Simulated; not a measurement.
# C4La2B4, a composed functional: a self-consistent calculation at fixed positions

Program: an electronic-structure code (development build), plane waves with its own PAW datasets. The cell is strained, with displaced atoms. It was generated, and needn't be a real material.

## Input

Lengths are in Å, energies in eV and positions fractional. Keys for the starting density, mixing and convergence are left out.

```yaml
crystal:
  lattice:
    - [3.879081, -0.020761, 0.047171]
    - [-0.020761, 3.866363, -0.013841]
    - [0.097799, -0.028697, 7.80234]
  atoms:
    - { symbol: C, position: [0.169432, 0.509694, 0.254971] }
    - { symbol: C, position: [0.511565, 0.846824, 0.761116] }
    - { symbol: C, position: [0.816868, 0.477319, 0.233256] }
    - { symbol: C, position: [0.501674, 0.187343, 0.738927] }
    - { symbol: La, position: [0.007407, 0.988176, 0.986779] }
    - { symbol: La, position: [0.992602, 0.990861, 0.509542] }
    - { symbol: B, position: [0.506442, 0.22788, 0.25927] }
    - { symbol: B, position: [0.223073, 0.489475, 0.758758] }
    - { symbol: B, position: [0.463069, 0.76849, 0.241219] }
    - { symbol: B, position: [0.752228, 0.483694, 0.736636] }
kpoints:
  mp_grid: { grid: [5, 5, 3], shift: [0.0, 0.5, 0.5] }
magnetization:
  spin_polarized: false
scf:
  occupations: { method: fermi_dirac, width: 0.0719 }
  lower_state_search: "off"
hamiltonian:
  pseudopotentials: { kind: paw }
  xc: { exchange: { b88: 0.54, slater: 0.46 }, correlation: pbe }
basis:
  ecutwfc: 420
```

## Result

- Free energy: -13896.6710 eV per cell, -1389.6671 eV per atom (its zero depends on the PAW datasets)
- Energy extrapolated to zero smearing: -13896.6505 eV per cell
- Valence electrons: 50
- k-points at the start of the run: 38
- Spin: not polarised

Electrons near each atom are the smooth valence density's integral over a sphere (radii in Å: C 1.06, La 1.40, B 1.15). The spheres may overlap, only waves up to 11 Å⁻¹ are summed, and the values aren't ionic charges.

| Atom | Electrons |
|---|---|
| C 1 | 4.44 |
| C 2 | 4.42 |
| C 3 | 4.36 |
| C 4 | 4.68 |
| La 5 | 8.34 |
| La 6 | 8.32 |
| B 7 | 3.39 |
| B 8 | 3.27 |
| B 9 | 3.40 |
| B 10 | 3.51 |

Long-wave Fourier components of the smooth valence density, as its integral over the cell times exp(-iG·r), in electrons:

| h k l | d, Å | Re | Im |
|---|---|---|---|
| 0 0 1 | 7.800 | 0.18 | 1.32 |
| 0 0 2 | 3.900 | -7.44 | -0.25 |
| 1 0 0 | 3.878 | 4.98 | 0.03 |
| 0 1 0 | 3.866 | 5.26 | -0.08 |
| 1 0 1 | 3.507 | -0.41 | -3.63 |
| 0 1 -1 | 3.474 | -0.44 | -4.07 |
| 0 1 1 | 3.454 | 0.19 | 5.27 |
| 1 0 -1 | 3.439 | 0.58 | 2.82 |
| 1 0 2 | 2.784 | 12.3 | 0.05 |
| 0 1 -2 | 2.756 | 11.3 | 0.45 |
| 1 -1 0 | 2.753 | 1.46 | -0.66 |
| 0 1 2 | 2.736 | 10.4 | 1.63 |
| 1 1 0 | 2.724 | 2.74 | 0.60 |
| 1 0 -2 | 2.717 | 10.1 | -0.05 |

This state isn't known to be the ground state.
